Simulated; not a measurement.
# Ga2Al3Dy2, PBE: a self-consistent calculation at fixed positions

Program: an electronic-structure code (development build), plane waves with its own PAW datasets. The cell is a known structure type with other elements put in, then strained and with its atoms displaced. It was generated, and needn't be a real material.

## Input

Lengths are in Å, energies in eV and positions fractional. Keys for the starting density, mixing and convergence are left out.

```yaml
crystal:
  lattice:
    - [-0.067562, 4.125334, 0.044035]
    - [5.075962, -2.147666, 0.067179]
    - [1.131043, -0.091635, -6.466716]
  atoms:
    - { symbol: Ga, position: [0.090742, 0.188014, 0.347084] }
    - { symbol: Ga, position: [0.915141, 0.809638, 0.623144] }
    - { symbol: Al, position: [0.313026, 0.580962, 0.859481] }
    - { symbol: Al, position: [0.666606, 0.410329, 0.144306] }
    - { symbol: Dy, position: [0.605042, 0.244106, 0.699761] }
    - { symbol: Dy, position: [0.348556, 0.737664, 0.305748] }
    - { symbol: Al, position: [0.018118, 0.967516, 0.014587] }
kpoints:
  mp_grid: { grid: [5, 4, 3], shift: [0.0, 0.0, 0.5] }
magnetization:
  spin_polarized: false
scf:
  occupations: { method: fermi_dirac }
  lower_state_search: "off"
hamiltonian:
  pseudopotentials: { kind: paw }
  xc: pbe
basis:
  ecutwfc: 420
```

## Result

- Free energy: -30384.2794 eV per cell, -4340.6113 eV per atom (its zero depends on the PAW datasets)
- Energy extrapolated to zero smearing: -30383.5168 eV per cell
- Valence electrons: 75
- k-points at the start of the run: 31
- Spin: not polarised

Electrons near each atom are the smooth valence density's integral over a sphere (radii in Å: Ga 1.40, Al 1.40, Dy 1.40). The spheres may overlap, only waves up to 11 Å⁻¹ are summed, and the values aren't ionic charges.

| Atom | Electrons |
|---|---|
| Ga 1 | 12.35 |
| Ga 2 | 12.27 |
| Al 3 | 2.09 |
| Al 4 | 2.20 |
| Dy 5 | 17.98 |
| Dy 6 | 18.08 |
| Al 7 | 2.12 |

Long-wave Fourier components of the smooth valence density, as its integral over the cell times exp(-iG·r), in electrons:

| h k l | d, Å | Re | Im |
|---|---|---|---|
| 0 0 1 | 6.484 | -22.0 | -1.49 |
| 0 1 0 | 4.981 | 6.39 | 0.31 |
| 0 1 1 | 4.282 | 8.25 | -0.73 |
| 1 -1 0 | 3.849 | -3.32 | -2.67 |
| 1 0 0 | 3.771 | -2.54 | -3.49 |
| 0 1 -1 | 3.685 | -16.9 | -2.55 |
| 1 -1 -1 | 3.434 | -28.9 | 0.84 |
| 1 0 1 | 3.315 | -29.1 | -3.09 |
| 0 0 2 | 3.242 | -23.8 | 0.02 |
| 1 0 -1 | 3.207 | 20.2 | 4.11 |
| 1 -1 1 | 3.199 | 22.0 | 1.32 |
| 0 1 2 | 2.932 | 0.40 | 2.67 |
| 1 -2 0 | 2.624 | 12.5 | 0.54 |
| 1 -1 -2 | 2.584 | 30.1 | 1.11 |

This state isn't known to be the ground state.
